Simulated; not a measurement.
# O8Al4Ca2, LDA: a self-consistent calculation at fixed positions

Program: an electronic-structure code (development build), plane waves with its own PAW datasets. The cell is a slab in vacuum. It was generated, and needn't be a real material.

## Input

Lengths are in Å, energies in eV and positions fractional. Keys for the starting density, mixing and convergence are left out.

```yaml
crystal:
  lattice:
    - [7.04606, 0.0, 0.0]
    - [0.002149, -3.756, 0.0]
    - [0.0, 0.0, 22.06161688]
  atoms:
    - { symbol: O, position: [0.968209, 0.265016, 0.54249681] }
    - { symbol: O, position: [0.887708, 0.77726, 0.46838089] }
    - { symbol: O, position: [0.038813, 0.226434, 0.40897871] }
    - { symbol: O, position: [0.791596, 0.714102, 0.59145823] }
    - { symbol: Al, position: [0.827189, 0.230799, 0.46237884] }
    - { symbol: Al, position: [0.986626, 0.755358, 0.54718443] }
    - { symbol: Ca, position: [0.342068, 0.274184, 0.55837311] }
    - { symbol: Ca, position: [0.531136, 0.72382, 0.44311369] }
    - { symbol: O, position: [0.608526, 0.266839, 0.52324914] }
    - { symbol: O, position: [0.202029, 0.728698, 0.48690837] }
    - { symbol: O, position: [0.692476, 0.22053, 0.39021801] }
    - { symbol: O, position: [0.171723, 0.6968, 0.609782] }
    - { symbol: Al, position: [0.758911, 0.238741, 0.57510039] }
    - { symbol: Al, position: [0.128744, 0.732213, 0.41433168] }
kpoints:
  mp_grid: { grid: [3, 5, 1], shift: [0.5, 0.5, 0.0] }
magnetization:
  spin_polarized: false
scf:
  occupations: { method: fermi_dirac }
hamiltonian:
  pseudopotentials: { kind: paw }
  xc: lda
basis:
  ecutwfc: 420
```

## Result

- Free energy: -10049.1490 eV per cell, -717.7964 eV per atom (its zero depends on the PAW datasets)
- Energy extrapolated to zero smearing: -10049.1184 eV per cell
- Valence electrons: 80
- k-points at the start of the run: 8
- Spin: not polarised

Electrons near each atom are the smooth valence density's integral over a sphere (radii in Å: O 0.95, Al 1.40, Ca 1.40). The spheres may overlap, only waves up to 11 Å⁻¹ are summed, and the values aren't ionic charges.

| Atom | Electrons |
|---|---|
| O 1 | 5.97 |
| O 2 | 5.87 |
| O 3 | 5.66 |
| O 4 | 5.82 |
| Al 5 | 3.89 |
| Al 6 | 4.58 |
| Ca 7 | 8.72 |
| Ca 8 | 8.54 |
| O 9 | 5.90 |
| O 10 | 5.76 |
| O 11 | 5.55 |
| O 12 | 5.55 |
| Al 13 | 5.13 |
| Al 14 | 3.16 |

Long-wave Fourier components of the smooth valence density, as its integral over the cell times exp(-iG·r), in electrons:

| h k l | d, Å | Re | Im |
|---|---|---|---|
| 0 0 1 | 22.062 | -71.8 | 0.88 |
| 0 0 2 | 11.031 | 50.4 | -1.69 |
| 0 0 3 | 7.354 | -23.8 | 2.30 |
| 1 0 0 | 7.046 | 6.75 | 4.59 |
| 1 0 1 | 6.712 | -0.99 | -2.14 |
| 1 0 -1 | 6.712 | -10.2 | -5.74 |
| 1 0 2 | 5.938 | -4.26 | -0.42 |
| 1 0 -2 | 5.938 | 9.77 | 4.90 |
| 0 0 4 | 5.515 | 1.02 | -2.58 |
| 1 0 3 | 5.088 | 6.71 | 2.06 |
| 1 0 -3 | 5.088 | -5.71 | -2.32 |
| 0 0 5 | 4.412 | 12.1 | 2.46 |
| 1 0 4 | 4.343 | -5.67 | -2.34 |
| 1 0 -4 | 4.343 | 0.30 | -0.89 |

This state isn't known to be the ground state.
